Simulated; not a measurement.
# Zn4Si2O8, a composed functional: a self-consistent calculation at fixed positions

Program: an electronic-structure code (development build), plane waves with its own PAW datasets. The cell is a slab in vacuum. It was generated, and needn't be a real material.

## Input

Lengths are in Å, energies in eV and positions fractional. Keys for the starting density, mixing and convergence are left out.

```yaml
crystal:
  lattice:
    - [5.966159, 0.0, 0.0]
    - [-2.557032, -5.3674, 0.0]
    - [0.0, 0.0, 21.47870034]
  atoms:
    - { symbol: Zn, position: [0.123722, 0.186537, 0.47948194] }
    - { symbol: Zn, position: [0.136592, 0.693316, 0.41514225] }
    - { symbol: Zn, position: [0.694066, 0.583972, 0.5254851] }
    - { symbol: Zn, position: [0.237812, 0.640114, 0.60425911] }
    - { symbol: Si, position: [0.522956, 0.473623, 0.39574089] }
    - { symbol: Si, position: [0.566603, 0.053867, 0.51111852] }
    - { symbol: O, position: [0.126577, 0.293628, 0.57625202] }
    - { symbol: O, position: [0.281882, 0.441231, 0.43489828] }
    - { symbol: O, position: [0.752752, 0.538152, 0.44208785] }
    - { symbol: O, position: [0.018646, 0.834231, 0.58133198] }
    - { symbol: O, position: [0.288062, 0.988403, 0.45987313] }
    - { symbol: O, position: [0.770418, 0.053645, 0.465818] }
    - { symbol: O, position: [0.512781, 0.817527, 0.55508317] }
    - { symbol: O, position: [0.607133, 0.291556, 0.5506724] }
kpoints:
  mp_grid: { grid: [4, 4, 1], shift: [0.0, 0.0, 0.0] }
magnetization:
  spin_polarized: false
scf:
  occupations: { method: cold, width: 0.0142 }
  lower_state_search: "off"
hamiltonian:
  pseudopotentials: { kind: paw }
  xc: { exchange: r2scan, correlation: pbe }
efield:
  axis: 3
  dipole_correction: true
basis:
  ecutwfc: 500
```

## Result

- Free energy: -19121.3875 eV per cell, -1365.8134 eV per atom (its zero depends on the PAW datasets)
- Energy extrapolated to zero smearing: -19121.3874 eV per cell
- Valence electrons: 104
- k-points at the start of the run: 10
- Spin: not polarised

Electrons near each atom are the smooth valence density's integral over a sphere (radii in Å: Zn 1.40, Si 1.40, O 0.95). The spheres may overlap, only waves up to 11 Å⁻¹ are summed, and the values aren't ionic charges.

| Atom | Electrons |
|---|---|
| Zn 1 | 12.44 |
| Zn 2 | 11.27 |
| Zn 3 | 12.22 |
| Zn 4 | 11.40 |
| Si 5 | 5.19 |
| Si 6 | 7.12 |
| O 7 | 5.41 |
| O 8 | 5.99 |
| O 9 | 5.89 |
| O 10 | 5.37 |
| O 11 | 5.80 |
| O 12 | 5.90 |
| O 13 | 5.89 |
| O 14 | 5.98 |

Long-wave Fourier components of the smooth valence density, as its integral over the cell times exp(-iG·r), in electrons:

| h k l | d, Å | Re | Im |
|---|---|---|---|
| 0 0 1 | 21.479 | -94.6 | 1.83 |
| 0 0 2 | 10.739 | 69.9 | -2.54 |
| 0 0 3 | 7.160 | -38.0 | 1.31 |
| 1 0 0 | 5.386 | 4.41 | -14.4 |
| 0 0 4 | 5.370 | 8.17 | 1.97 |
| 0 1 0 | 5.367 | -12.7 | 8.75 |
| 1 0 1 | 5.224 | -2.93 | 9.85 |
| 1 0 -1 | 5.224 | -3.97 | 12.0 |
| 0 1 1 | 5.207 | 7.25 | -5.89 |
| 0 1 -1 | 5.207 | 12.6 | -6.17 |
| 1 -1 0 | 5.036 | 1.86 | -1.51 |
| 1 -1 1 | 4.903 | -7.74 | 0.26 |
| 1 -1 -1 | 4.903 | 0.78 | 3.55 |
| 1 0 2 | 4.815 | 1.47 | 1.15 |

This state isn't known to be the ground state.
